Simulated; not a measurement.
# Pd3Zr, PBE: a self-consistent calculation at fixed positions

Program: an electronic-structure code (development build), plane waves with its own PAW datasets. The cell is a known structure type with other elements put in, then strained and with its atoms displaced. It was generated, and needn't be a real material.

## Input

Lengths are in Å, energies in eV and positions fractional. Keys for the starting density, mixing and convergence are left out.

```yaml
crystal:
  lattice:
    - [3.949134, -0.002292, 0.175895]
    - [-0.002292, 3.904254, 0.03205]
    - [0.175895, 0.03205, 4.195817]
  atoms:
    - { symbol: Pd, position: [0.890246, 0.469839, 0.514296] }
    - { symbol: Pd, position: [0.544451, 0.997884, 0.545677] }
    - { symbol: Pd, position: [0.477323, 0.502063, 0.990459] }
    - { symbol: Zr, position: [0.014898, 0.024942, 0.968209] }
kpoints:
  mp_grid: { grid: [5, 5, 4], shift: [0.5, 0.5, 0.5] }
magnetization:
  spin_polarized: false
scf:
  occupations: { method: fermi_dirac }
  lower_state_search: "off"
hamiltonian:
  pseudopotentials: { kind: paw }
  xc: pbe
basis:
  ecutwfc: 420
```

## Result

- Free energy: -25103.3633 eV per cell, -6275.8408 eV per atom (its zero depends on the PAW datasets)
- Energy extrapolated to zero smearing: -25103.3389 eV per cell
- Valence electrons: 66
- k-points at the start of the run: 50
- Spin: not polarised

Electrons near each atom are the smooth valence density's integral over a sphere (radii in Å: Pd 1.40, Zr 1.40). The spheres may overlap, only waves up to 11 Å⁻¹ are summed, and the values aren't ionic charges.

| Atom | Electrons |
|---|---|
| Pd 1 | 17.72 |
| Pd 2 | 17.71 |
| Pd 3 | 17.53 |
| Zr 4 | 10.15 |

Long-wave Fourier components of the smooth valence density, as the integral over the cell of the density times exp(-iG·r), in electrons:

| h k l | d, Å | Re | Im |
|---|---|---|---|
| 0 0 1 | 4.183 | -5.81 | 7.80 |
| 1 0 0 | 3.938 | -8.70 | 9.91 |
| 0 1 0 | 3.904 | -6.05 | -3.45 |
| 1 0 1 | 3.000 | -5.38 | -14.5 |
| 0 1 1 | 2.877 | -5.27 | 3.91 |
| 0 1 -1 | 2.832 | -5.86 | -1.37 |
| 1 -1 0 | 2.776 | -3.91 | 0.01 |
| 1 1 0 | 2.769 | -1.49 | -5.41 |
| 1 0 -1 | 2.752 | -2.61 | -9.93 |
| 1 1 1 | 2.390 | 27.9 | 3.25 |
| 1 -1 1 | 2.367 | 29.3 | 1.68 |
| 1 -1 -1 | 2.262 | 28.6 | 5.10 |
| 1 1 -1 | 2.236 | 25.5 | 6.21 |
| 0 0 2 | 2.092 | 25.3 | -3.43 |

This state isn't known to be the ground state.
